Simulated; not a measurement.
# P2Sn2, r2SCAN: a self-consistent calculation at fixed positions

Program: an electronic-structure code (development build), plane waves with its own PAW datasets. The cell is a crystal's, with a point defect. It was generated, and needn't be a real material.

## Input

Lengths are in Å, energies in eV and positions fractional. Keys for the starting density, mixing and convergence are left out.

```yaml
crystal:
  lattice:
    - [-0.041736, 4.568893, 0.007345]
    - [4.582448, -0.041736, 0.037167]
    - [2.227029, 2.255016, -5.25279]
  atoms:
    - { symbol: P, position: [0.757465, 0.238621, 0.502126] }
    - { symbol: P, position: [0.240931, 0.7277, 0.496073] }
    - { symbol: Sn, position: [0.366123, 0.37398, 0.250588] }
    - { symbol: Sn, position: [0.613064, 0.621288, 0.754537] }
kpoints:
  mp_grid: { grid: [4, 4, 4], shift: [0.0, 0.5, 0.0] }
magnetization:
  spin_polarized: false
scf:
  occupations: { method: fermi_dirac }
  lower_state_search: "off"
hamiltonian:
  pseudopotentials: { kind: paw }
  xc: r2scan
basis:
  ecutwfc: 500
```

## Result

- Free energy: -13593.6786 eV per cell, -3398.4196 eV per atom (its zero depends on the PAW datasets)
- Energy extrapolated to zero smearing: -13593.6555 eV per cell
- Valence electrons: 38
- k-points at the start of the run: 32
- Spin: not polarised

Electrons near each atom are the smooth valence density's integral over a sphere (radii in Å: P 1.39, Sn 1.40). The spheres may overlap, only waves up to 11 Å⁻¹ are summed, and the values aren't ionic charges.

| Atom | Electrons |
|---|---|
| P 1 | 4.45 |
| P 2 | 4.47 |
| Sn 3 | 12.38 |
| Sn 4 | 12.34 |

Long-wave Fourier components of the smooth valence density, as the integral over the cell of the density times exp(-iG·r), in electrons:

| h k l | d, Å | Re | Im |
|---|---|---|---|
| 0 0 1 | 5.274 | -7.02 | -0.05 |
| 0 1 0 | 4.228 | -14.9 | -0.25 |
| 1 0 0 | 4.197 | -14.3 | -0.95 |
| 1 0 1 | 4.187 | -14.9 | -0.71 |
| 0 1 1 | 4.177 | -14.2 | 0.03 |
| 1 -1 0 | 3.265 | 13.2 | 1.31 |
| 1 1 1 | 3.206 | 13.1 | 0.62 |
| 0 1 -1 | 2.812 | 10.7 | 0.34 |
| 1 0 -1 | 2.791 | 10.4 | 0.85 |
| 1 -1 1 | 2.788 | 3.15 | -0.27 |
| 1 0 2 | 2.782 | 10.8 | 0.35 |
| 0 1 2 | 2.768 | 10.3 | -0.19 |
| 1 -1 -1 | 2.765 | 3.15 | -0.29 |
| 1 1 0 | 2.756 | 3.19 | 0.35 |

This state isn't known to be the ground state.
